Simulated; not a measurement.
# C2H5Br, a composed functional: a self-consistent calculation at fixed positions

Program: an electronic-structure code (development build), plane waves with its own PAW datasets. The system is an isolated atom, molecule or cluster in a periodic box.

## Input

Lengths are in Å, energies in eV and positions fractional. Keys for the starting density, mixing and convergence are left out.

```yaml
crystal:
  lattice:
    - [11.817868, 0.0, 0.0]
    - [0.0, 11.721153, 0.0]
    - [0.0, 0.0, 11.24085]
  atoms:
    - { symbol: C, position: [0.549027262, 0.560369477, 0.493273559] }
    - { symbol: C, position: [0.505359119, 0.439594046, 0.48702589] }
    - { symbol: H, position: [0.62165962, 0.564014065, 0.429031928] }
    - { symbol: H, position: [0.581566501, 0.581792507, 0.577287571] }
    - { symbol: H, position: [0.485304861, 0.61853782, 0.465272262] }
    - { symbol: Br, position: [0.37834038, 0.424320477, 0.60223854] }
    - { symbol: H, position: [0.56798158, 0.38146218, 0.513422814] }
    - { symbol: H, position: [0.475293996, 0.41879428, 0.39776146] }
kpoints:
  mp_grid: { grid: [1, 1, 1], shift: [0.0, 0.0, 0.0] }
magnetization:
  spin_polarized: false
scf:
  occupations: { method: fermi_dirac }
  lower_state_search: "off"
hamiltonian:
  pseudopotentials: { kind: paw }
  xc: { exchange: r2scan, correlation: pbe }
basis:
  ecutwfc: 500
```

## Result

- Free energy: -3377.5290 eV per cell, -422.1911 eV per atom (its zero depends on the PAW datasets)
- Energy extrapolated to zero smearing: -3377.5290 eV per cell
- Valence electrons: 20
- k-points at the start of the run: 1
- Spin: not polarised

Electrons near each atom are the smooth valence density's integral over a sphere (radii in Å: C 1.06, H 0.66, Br 1.40). The spheres may overlap, only waves up to 11 Å⁻¹ are summed, and the values aren't ionic charges.

| Atom | Electrons |
|---|---|
| C 1 | 4.72 |
| C 2 | 4.46 |
| H 3 | 0.85 |
| H 4 | 0.94 |
| H 5 | 0.92 |
| Br 6 | 6.19 |
| H 7 | 0.94 |
| H 8 | 0.89 |

Long-wave Fourier components of the smooth valence density, as its integral over the cell times exp(-iG·r), in electrons:

| h k l | d, Å | Re | Im |
|---|---|---|---|
| 1 0 0 | 11.818 | -16.6 | -2.12 |
| 0 1 0 | 11.721 | -17.0 | -2.67 |
| 0 0 1 | 11.241 | -17.3 | 2.92 |
| 1 1 0 | 8.322 | 11.6 | 3.54 |
| 1 -1 0 | 8.322 | 16.8 | -0.19 |
| 1 0 1 | 8.145 | 17.2 | -0.62 |
| 1 0 -1 | 8.145 | 12.0 | 2.88 |
| 0 1 1 | 8.113 | 16.3 | -0.47 |
| 0 1 -1 | 8.113 | 13.3 | 4.31 |
| 1 1 1 | 6.689 | -13.6 | -1.81 |
| 1 1 -1 | 6.689 | -7.24 | -2.56 |
| 1 -1 1 | 6.689 | -15.8 | 2.94 |
| 1 -1 -1 | 6.689 | -13.4 | -2.00 |
| 2 0 0 | 5.909 | 9.30 | 1.56 |

This state isn't known to be the ground state.
